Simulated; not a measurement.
# CoVSb, ωPBEh: a self-consistent calculation at fixed positions

Program: an electronic-structure code (development build), plane waves with its own PAW datasets. The cell is a known structure type with other elements put in, at an estimated volume. It was generated, and needn't be a real material.

## Input

Lengths are in Å, energies in eV and positions fractional. Keys for the starting density, mixing and convergence are left out.

```yaml
crystal:
  lattice:
    - [0.0, 2.90924, 2.90924]
    - [2.90924, 0.0, 2.90924]
    - [2.90924, 2.90924, 0.0]
  atoms:
    - { symbol: Co, position: [0.0, 0.0, 0.0], spin: 3.0 }
    - { symbol: V, position: [0.25, 0.25, 0.25], spin: 2.0 }
    - { symbol: Sb, position: [0.75, 0.75, 0.75] }
kpoints:
  mp_grid: { grid: [5, 5, 5], shift: [0, 0, 0] }
magnetization:
  spin_polarized: true
scf:
  occupations: { method: fermi_dirac }
hamiltonian:
  pseudopotentials: { kind: paw }
  xc: wpbeh
basis:
  ecutwfc: 420
```

## Result

- Free energy: -14522.5598 eV per cell, -4840.8533 eV per atom (its zero depends on the PAW datasets)
- Energy extrapolated to zero smearing: -14522.5453 eV per cell
- Valence electrons: 45
- k-points at the start of the run: 10
- Spin: collinear
- Total spin moment of the cell: about 1.0 μB

Electrons near each atom are the smooth valence density's integral over a sphere (radii in Å: Co 1.39, V 1.40, Sb 1.40). The spheres may overlap, only waves up to 11 Å⁻¹ are summed, and the values aren't ionic charges. The spin moments are the program's own, from other spheres that don't overlap.

| Atom | Electrons | Spin moment, μB |
|---|---|---|
| Co 1 | 17.14 | -1.34 |
| V 2 | 12.12 | 2.04 |
| Sb 3 | 13.45 | -0.03 |

Long-wave Fourier components of the smooth valence density, as its integral over the cell times exp(-iG·r), in electrons:

| h k l | d, Å | Re | Im |
|---|---|---|---|
| 0 0 1 | 3.359 | 13.4 | 0.73 |
| 0 1 0 | 3.359 | 13.4 | 0.74 |
| 1 0 0 | 3.359 | 13.4 | 0.73 |
| 1 1 1 | 3.359 | 13.4 | -0.74 |
| 0 1 1 | 2.909 | -4.33 | 0.00 |
| 1 0 1 | 2.909 | -4.34 | -0.01 |
| 1 1 0 | 2.909 | -4.33 | 0.00 |
| 0 1 -1 | 2.057 | 21.7 | 0.00 |
| 1 0 -1 | 2.057 | 21.8 | 0.00 |
| 1 1 2 | 2.057 | 21.7 | 0.00 |
| 1 2 1 | 2.057 | 21.7 | 0.00 |
| 1 -1 0 | 2.057 | 21.7 | 0.00 |
| 2 1 1 | 2.057 | 21.7 | 0.00 |
| 0 1 2 | 1.754 | 8.40 | -0.08 |

This state isn't known to be the ground state.
